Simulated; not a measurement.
# Cu2CaS2, r2SCAN0: a self-consistent calculation at fixed positions

Program: an electronic-structure code (development build), plane waves with its own PAW datasets. The cell is strained, with displaced atoms. It was generated, and needn't be a real material.

## Input

Lengths are in Å, energies in eV and positions fractional. Keys for the starting density, mixing and convergence are left out.

```yaml
crystal:
  lattice:
    - [2.04234, 3.418813, -0.042891]
    - [-1.895619, 3.334103, -0.015575]
    - [-0.045224, -0.055885, 6.568481]
  atoms:
    - { symbol: Cu, position: [0.386101, 0.334167, 0.368602], spin: 1.0 }
    - { symbol: Cu, position: [0.65617, 0.66789, 0.632533], spin: 1.0 }
    - { symbol: Ca, position: [0.007518, 0.953448, 0.977579], spin: 0.0 }
    - { symbol: S, position: [0.322159, 0.346397, 0.726756], spin: 0.0 }
    - { symbol: S, position: [0.674368, 0.651781, 0.266032], spin: 0.0 }
kpoints:
  mp_grid: { grid: [3, 3, 2], shift: [0, 0, 0] }
magnetization:
  spin_polarized: true
scf:
  occupations: { method: fermi_dirac, width: 0.0105 }
hamiltonian:
  pseudopotentials: { kind: paw }
  xc: r2scan0
basis:
  ecutwfc: 500
```

## Result

The hybrid ran on the mesh above. Its free energy and density were then corrected to a 5×5×3 mesh, by adding the change that an r2SCAN run showed between the two meshes.

- Free energy: -16896.4952 eV per cell, -3379.2990 eV per atom (its zero depends on the PAW datasets)
- Valence electrons: 60
- k-points at the start of the run: 10
- Spin: collinear, with every site's spin moment under 0.01 μB

Electrons near each atom are the smooth valence density's integral over a sphere (radii in Å: Cu 1.40, Ca 1.40, S 1.32). The spheres may overlap, only waves up to 11 Å⁻¹ are summed, and the values aren't ionic charges.

| Atom | Electrons |
|---|---|
| Cu 1 | 18.81 |
| Cu 2 | 18.77 |
| Ca 3 | 8.45 |
| S 4 | 5.58 |
| S 5 | 5.56 |

Long-wave Fourier components of the smooth valence density, as its integral over the cell times exp(-iG·r), in electrons:

| h k l | d, Å | Re | Im |
|---|---|---|---|
| 0 0 1 | 6.567 | -17.0 | 1.21 |
| 1 0 0 | 3.465 | -17.1 | 2.39 |
| 1 1 0 | 3.374 | -6.81 | 2.81 |
| 0 1 0 | 3.337 | -13.1 | 1.85 |
| 0 0 2 | 3.284 | -2.93 | 1.45 |
| 1 0 -1 | 3.090 | 30.3 | -4.85 |
| 1 0 1 | 3.039 | 7.60 | 1.12 |
| 1 1 -1 | 3.022 | -3.49 | 2.49 |
| 1 1 1 | 2.981 | 27.2 | -1.89 |
| 0 1 1 | 2.979 | 0.78 | 2.54 |
| 0 1 -1 | 2.972 | 30.0 | 0.84 |
| 1 0 -2 | 2.408 | -11.5 | 0.73 |
| 1 1 -2 | 2.373 | 30.3 | -3.55 |
| 1 0 2 | 2.360 | 25.7 | -1.82 |

This state isn't known to be the ground state.
